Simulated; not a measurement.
# In4O8Cd2, a composed functional: a self-consistent calculation at fixed positions

Program: an electronic-structure code (development build), plane waves with its own PAW datasets. The cell is strained, with displaced atoms. It was generated, and needn't be a real material.

## Input

Lengths are in Å, energies in eV and positions fractional. Keys for the starting density, mixing and convergence are left out.

```yaml
crystal:
  lattice:
    - [0.128748, 4.212044, 4.431135]
    - [4.634839, -0.080852, 4.640735]
    - [4.586688, 4.373492, -0.0327]
  atoms:
    - { symbol: In, position: [0.61409, 0.629468, 0.61902] }
    - { symbol: In, position: [0.108525, 0.628441, 0.631433] }
    - { symbol: In, position: [0.625187, 0.610922, 0.122027] }
    - { symbol: In, position: [0.603178, 0.137496, 0.615886] }
    - { symbol: O, position: [0.863612, 0.856855, 0.88184] }
    - { symbol: O, position: [0.849475, 0.371944, 0.409092] }
    - { symbol: O, position: [0.875769, 0.848383, 0.434583] }
    - { symbol: O, position: [0.383142, 0.837776, 0.377549] }
    - { symbol: O, position: [0.435878, 0.85974, 0.836991] }
    - { symbol: O, position: [0.399754, 0.379017, 0.364242] }
    - { symbol: O, position: [0.858207, 0.413093, 0.881626] }
    - { symbol: O, position: [0.381634, 0.369402, 0.878443] }
    - { symbol: Cd, position: [0.000927, 0.986626, 0.028754] }
    - { symbol: Cd, position: [0.23139, 0.265076, 0.266469] }
kpoints:
  mp_grid: { grid: [4, 4, 4], shift: [0.5, 0.0, 0.0] }
magnetization:
  spin_polarized: false
scf:
  occupations: { method: fermi_dirac }
  lower_state_search: "off"
hamiltonian:
  pseudopotentials: { kind: paw }
  xc:
    exchange: { pbe: { weight: 1.0, kappa: 1.265, mu: 0.1293 } }
    correlation: pbe
basis:
  ecutwfc: 420
```

## Result

- Free energy: -42940.6064 eV per cell, -3067.1862 eV per atom (its zero depends on the PAW datasets)
- Energy extrapolated to zero smearing: -42940.6062 eV per cell
- Valence electrons: 140
- k-points at the start of the run: 32
- Spin: not polarised

Electrons near each atom are the smooth valence density's integral over a sphere (radii in Å: In 1.40, O 0.95, Cd 1.40). The spheres may overlap, only waves up to 11 Å⁻¹ are summed, and the values aren't ionic charges.

| Atom | Electrons |
|---|---|
| In 1 | 11.86 |
| In 2 | 12.06 |
| In 3 | 11.95 |
| In 4 | 11.85 |
| O 5 | 5.65 |
| O 6 | 5.75 |
| O 7 | 5.81 |
| O 8 | 5.67 |
| O 9 | 5.75 |
| O 10 | 5.78 |
| O 11 | 5.72 |
| O 12 | 5.65 |
| Cd 13 | 18.83 |
| Cd 14 | 19.35 |

Long-wave Fourier components of the smooth valence density, as its integral over the cell times exp(-iG·r), in electrons:

| h k l | d, Å | Re | Im |
|---|---|---|---|
| 0 1 0 | 5.292 | -3.44 | 1.37 |
| 0 0 1 | 5.225 | -2.14 | -2.80 |
| 1 1 1 | 5.164 | 1.87 | -3.58 |
| 1 0 0 | 4.973 | 0.31 | 0.76 |
| 1 1 0 | 4.545 | -1.33 | 1.11 |
| 0 1 1 | 4.543 | -3.80 | 1.62 |
| 1 0 1 | 4.328 | -1.21 | -2.54 |
| 1 2 1 | 3.279 | 29.0 | -2.24 |
| 0 1 -1 | 3.224 | 28.4 | 1.74 |
| 1 1 2 | 3.165 | 27.4 | -4.96 |
| 1 0 -1 | 3.151 | 28.6 | 4.79 |
| 1 -1 0 | 3.103 | 28.2 | -1.65 |
| 2 1 1 | 3.051 | 27.6 | 0.00 |
| 1 2 0 | 2.797 | 21.9 | 23.9 |

This state isn't known to be the ground state.
